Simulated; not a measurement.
# Dy2Ti2S2O5, r2SCAN: a self-consistent calculation at fixed positions

Program: an electronic-structure code (development build), plane waves with its own PAW datasets. The cell is a known structure type with other elements put in, at an estimated volume. It was generated, and needn't be a real material.

## Input

Lengths are in Å, energies in eV and positions fractional. Keys for the starting density, mixing and convergence are left out.

```yaml
crystal:
  lattice:
    - [0.0, 3.772774, 0.0]
    - [3.772774, 0.0, 0.0]
    - [1.886387, 1.886387, -11.30362]
  atoms:
    - { symbol: Dy, position: [0.33419, 0.33419, 0.33162] }
    - { symbol: Dy, position: [0.66581, 0.66581, 0.66838] }
    - { symbol: Ti, position: [0.07759, 0.07759, 0.84482] }
    - { symbol: Ti, position: [0.92241, 0.92241, 0.15518] }
    - { symbol: S, position: [0.20314, 0.20314, 0.59372] }
    - { symbol: S, position: [0.79686, 0.79686, 0.40628] }
    - { symbol: O, position: [0.5969, 0.0969, 0.8062] }
    - { symbol: O, position: [0.0969, 0.5969, 0.8062] }
    - { symbol: O, position: [0.4031, 0.9031, 0.1938] }
    - { symbol: O, position: [0.9031, 0.4031, 0.1938] }
    - { symbol: O, position: [0.0, 0.0, 0.0] }
kpoints:
  mp_grid: { grid: [5, 5, 2], shift: [0.5, 0.5, 0.0] }
magnetization:
  spin_polarized: false
scf:
  occupations: { method: fermi_dirac }
hamiltonian:
  pseudopotentials: { kind: paw }
  xc: r2scan
basis:
  ecutwfc: 500
```

## Result

- Free energy: -30911.2206 eV per cell, -2810.1110 eV per atom (its zero depends on the PAW datasets)
- Energy extrapolated to zero smearing: -30910.9633 eV per cell
- Valence electrons: 106
- k-points at the start of the run: 26 (the crystal's symmetry wasn't imposed)
- Spin: not polarised

Electrons near each atom are the smooth valence density's integral over a sphere (radii in Å: Dy 1.40, Ti 1.40, S 1.32, O 0.95). The spheres may overlap, only waves up to 11 Å⁻¹ are summed, and the values aren't ionic charges.

| Atom | Electrons |
|---|---|
| Dy 1 | 17.80 |
| Dy 2 | 17.80 |
| Ti 3 | 12.19 |
| Ti 4 | 12.19 |
| S 5 | 5.48 |
| S 6 | 5.48 |
| O 7 | 5.79 |
| O 8 | 5.79 |
| O 9 | 5.79 |
| O 10 | 5.79 |
| O 11 | 5.84 |

Long-wave Fourier components of the smooth valence density, as its integral over the cell times exp(-iG·r), in electrons:

| h k l | d, Å | Re | Im |
|---|---|---|---|
| 0 0 1 | 11.304 | -1.37 | 0.00 |
| 0 0 2 | 5.652 | -32.7 | 0.00 |
| 0 0 3 | 3.768 | 1.53 | 0.00 |
| 0 1 0 | 3.721 | 7.18 | 0.00 |
| 0 1 1 | 3.721 | 7.18 | 0.00 |
| 1 0 0 | 3.721 | 7.15 | 0.00 |
| 1 0 1 | 3.721 | 7.23 | 0.00 |
| 0 1 2 | 3.374 | 28.6 | 0.00 |
| 0 1 -1 | 3.374 | 28.6 | 0.00 |
| 1 0 2 | 3.374 | 28.6 | 0.00 |
| 1 0 -1 | 3.374 | 28.6 | 0.00 |
| 0 1 3 | 2.897 | -12.8 | 0.00 |
| 0 1 -2 | 2.897 | -12.8 | 0.00 |
| 1 0 3 | 2.897 | -12.8 | 0.00 |

This state isn't known to be the ground state.
